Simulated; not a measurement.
# GdNdIr4, PBE: a self-consistent calculation at fixed positions

Program: an electronic-structure code (development build), plane waves with its own PAW datasets. The cell is a crystal's, with a point defect. It was generated, and needn't be a real material.

## Input

Lengths are in Å, energies in eV and positions fractional. Keys for the starting density, mixing and convergence are left out.

```yaml
crystal:
  lattice:
    - [-0.034734, 3.877535, 3.743719]
    - [3.860691, 0.01021, 3.698775]
    - [3.946908, 3.918808, -0.076008]
  atoms:
    - { symbol: Gd, position: [0.004853, 0.050385, 0.947594], spin: 7.0 }
    - { symbol: Nd, position: [0.252896, 0.268184, 0.236706], spin: 3.0 }
    - { symbol: Ir, position: [0.632198, 0.640842, 0.559127], spin: 1.0 }
    - { symbol: Ir, position: [0.07403, 0.618138, 0.62854], spin: 1.0 }
    - { symbol: Ir, position: [0.610875, 0.639675, 0.116549], spin: 1.0 }
    - { symbol: Ir, position: [0.620542, 0.136781, 0.602894], spin: 1.0 }
kpoints:
  mp_grid: { grid: [4, 4, 4], shift: [0.5, 0.0, 0.5] }
magnetization:
  spin_polarized: true
scf:
  occupations: { method: fermi_dirac }
hamiltonian:
  pseudopotentials: { kind: paw }
  xc: pbe
basis:
  ecutwfc: 420
```

## Result

- Free energy: -64408.2793 eV per cell, -10734.7132 eV per atom (its zero depends on the PAW datasets)
- Energy extrapolated to zero smearing: -64408.1681 eV per cell
- Valence electrons: 100
- k-points at the start of the run: 32
- Spin: collinear
- Total spin moment of the cell: about 10.2 μB

Electrons near each atom are the smooth valence density's integral over a sphere (radii in Å: Gd 1.40, Nd 1.40, Ir 1.40). The spheres may overlap, only waves up to 11 Å⁻¹ are summed, and the values aren't ionic charges. The spin moments are the program's own, from other spheres that don't overlap.

| Atom | Electrons | Spin moment, μB |
|---|---|---|
| Gd 1 | 15.83 | 6.92 |
| Nd 2 | 11.64 | 3.15 |
| Ir 3 | 16.10 | -0.10 |
| Ir 4 | 16.08 | -0.07 |
| Ir 5 | 16.04 | -0.09 |
| Ir 6 | 16.04 | -0.09 |

Long-wave Fourier components of the smooth valence density, as its integral over the cell times exp(-iG·r), in electrons:

| h k l | d, Å | Re | Im |
|---|---|---|---|
| 0 0 1 | 4.531 | -8.55 | 8.33 |
| 1 0 0 | 4.468 | -3.44 | 11.4 |
| 1 1 1 | 4.412 | -2.36 | -11.0 |
| 0 1 0 | 4.398 | -6.06 | 5.48 |
| 0 1 1 | 3.919 | 7.73 | 1.01 |
| 1 0 1 | 3.893 | 4.55 | 3.51 |
| 1 1 0 | 3.758 | -2.23 | -3.77 |
| 1 1 2 | 2.780 | 16.4 | 1.37 |
| 1 0 -1 | 2.756 | 14.2 | -12.4 |
| 1 -1 0 | 2.744 | 15.0 | 1.96 |
| 0 1 -1 | 2.714 | 12.1 | -7.42 |
| 2 1 1 | 2.693 | 16.8 | -6.03 |
| 1 2 1 | 2.671 | 13.6 | -2.71 |
| 0 1 2 | 2.384 | 14.5 | 19.4 |

This state isn't known to be the ground state. An open f shell has many self-consistent states, and a run often ends in a higher one.
